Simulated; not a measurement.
# AgAsTe2, r2SCAN with spin-orbit coupling: a self-consistent calculation at fixed positions

Program: an electronic-structure code (development build), plane waves with its own PAW datasets. The cell is a known structure type with other elements put in, then strained and with its atoms displaced. It was generated, and needn't be a real material.

## Input

Lengths are in Å, energies in eV and positions fractional. Keys for the starting density, mixing and convergence are left out.

```yaml
crystal:
  lattice:
    - [4.156232, 0.000204, 0.000162]
    - [-2.077939, 3.599412, -0.000125]
    - [-2.077775, 1.199644, 7.209547]
  atoms:
    - { symbol: Ag, position: [0.477328, 0.521634, 0.472333] }
    - { symbol: As, position: [0.948089, 0.012253, 0.002985] }
    - { symbol: Te, position: [0.24763, 0.74434, 0.789235] }
    - { symbol: Te, position: [0.760907, 0.30136, 0.248358] }
kpoints:
  mp_grid: { grid: [5, 5, 3], shift: [0.5, 0.5, 0.5] }
magnetization:
  noncollinear: true
  spin_orbit: true
scf:
  occupations: { method: fermi_dirac }
hamiltonian:
  pseudopotentials: { kind: paw_fr }
  xc: r2scan
basis:
  ecutwfc: 500
```

## Result

- Free energy: -26424.5396 eV per cell, -6606.1349 eV per atom (its zero depends on the PAW datasets)
- Energy extrapolated to zero smearing: -26424.5288 eV per cell
- Valence electrons: 66
- k-points at the start of the run: 38
- Spin: spinor wavefunctions, with every site's spin moment under 0.01 μB

Electrons near each atom are the smooth valence density's integral over a sphere (radii in Å: Ag 1.40, As 1.40, Te 1.40). The spheres may overlap, only waves up to 11 Å⁻¹ are summed, and the values aren't ionic charges.

| Atom | Electrons |
|---|---|
| Ag 1 | 17.93 |
| As 2 | 13.79 |
| Te 3 | 14.05 |
| Te 4 | 14.09 |

Long-wave Fourier components of the smooth valence density, as the integral over the cell of the density times exp(-iG·r), in electrons:

| h k l | d, Å | Re | Im |
|---|---|---|---|
| 0 0 1 | 7.210 | 0.12 | -3.76 |
| 0 0 2 | 3.605 | 4.05 | 9.33 |
| 1 0 0 | 3.551 | -2.58 | 1.43 |
| 0 1 0 | 3.551 | -6.69 | 1.57 |
| 1 -1 -1 | 3.550 | -3.74 | 3.03 |
| 1 0 -1 | 3.415 | 3.47 | 1.33 |
| 0 1 1 | 3.415 | 4.39 | 4.89 |
| 1 -1 0 | 3.415 | 2.66 | 5.60 |
| 1 0 1 | 2.996 | 39.9 | 4.28 |
| 0 1 -1 | 2.996 | 39.8 | -4.91 |
| 1 -1 -2 | 2.996 | 39.0 | 9.76 |
| 1 -1 1 | 2.767 | -6.52 | -1.68 |
| 0 1 2 | 2.767 | -3.51 | -3.11 |
| 1 0 -2 | 2.767 | -7.81 | 4.72 |

This state isn't known to be the ground state.
